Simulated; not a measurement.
# La4O4Bi3, r2SCAN: a self-consistent calculation at fixed positions

Program: an electronic-structure code (development build), plane waves with its own PAW datasets. The cell is a known structure type with other elements put in, then strained and with its atoms displaced. It was generated, and needn't be a real material.

## Input

Lengths are in Å, energies in eV and positions fractional. Keys for the starting density, mixing and convergence are left out.

```yaml
crystal:
  lattice:
    - [0.029882, 0.017266, 4.250494]
    - [-0.007457, -8.86286, -0.036165]
    - [6.780843, 0.014376, 2.173455]
  atoms:
    - { symbol: La, position: [0.971305, 0.499705, 0.042614] }
    - { symbol: O, position: [0.358694, 0.501904, 0.251869] }
    - { symbol: Bi, position: [0.675039, 0.993382, 0.624088] }
    - { symbol: Bi, position: [0.639406, 0.645093, 0.707295] }
    - { symbol: Bi, position: [0.640527, 0.351417, 0.70982] }
    - { symbol: La, position: [0.317008, 0.767129, 0.371455] }
    - { symbol: La, position: [0.326146, 0.236127, 0.366775] }
    - { symbol: La, position: [0.002868, 0.999767, 0.001452] }
    - { symbol: O, position: [0.909099, 0.755036, 0.186341] }
    - { symbol: O, position: [0.898943, 0.243364, 0.181302] }
    - { symbol: O, position: [0.415459, 0.002425, 0.165924] }
kpoints:
  mp_grid: { grid: [5, 2, 3], shift: [0.5, 0.0, 0.0] }
magnetization:
  spin_polarized: false
scf:
  occupations: { method: fermi_dirac }
  lower_state_search: "off"
hamiltonian:
  pseudopotentials: { kind: paw }
  xc: r2scan
basis:
  ecutwfc: 500
```

## Result

- Free energy: -64582.4494 eV per cell, -5871.1318 eV per atom (its zero depends on the PAW datasets)
- Energy extrapolated to zero smearing: -64582.3634 eV per cell
- Valence electrons: 113
- k-points at the start of the run: 16
- Spin: not polarised

Electrons near each atom are the smooth valence density's integral over a sphere (radii in Å: La 1.40, O 0.95, Bi 1.40). The spheres may overlap, only waves up to 11 Å⁻¹ are summed, and the values aren't ionic charges.

| Atom | Electrons |
|---|---|
| La 1 | 8.18 |
| O 2 | 5.64 |
| Bi 3 | 13.04 |
| Bi 4 | 13.10 |
| Bi 5 | 13.10 |
| La 6 | 8.20 |
| La 7 | 8.20 |
| La 8 | 8.19 |
| O 9 | 5.67 |
| O 10 | 5.68 |
| O 11 | 5.69 |

Long-wave Fourier components of the smooth valence density, as its integral over the cell times exp(-iG·r), in electrons:

| h k l | d, Å | Re | Im |
|---|---|---|---|
| 0 1 0 | 8.863 | -0.55 | 0.36 |
| 0 0 1 | 6.765 | -3.25 | -2.13 |
| 0 1 -1 | 5.382 | -2.25 | 3.46 |
| 0 1 1 | 5.373 | -2.75 | -5.12 |
| 0 2 0 | 4.431 | 5.35 | 0.69 |
| 1 0 1 | 4.071 | -7.21 | -15.8 |
| 1 0 0 | 4.038 | -10.4 | 14.5 |
| 1 -1 1 | 3.711 | 2.37 | 0.87 |
| 0 2 -1 | 3.710 | 11.5 | -8.55 |
| 0 2 1 | 3.704 | 10.1 | 7.19 |
| 1 1 1 | 3.688 | 4.08 | 0.31 |
| 1 -1 0 | 3.685 | 1.57 | -1.10 |
| 1 1 0 | 3.665 | 1.93 | -0.37 |
| 0 0 2 | 3.383 | -21.1 | -22.1 |

This state isn't known to be the ground state.
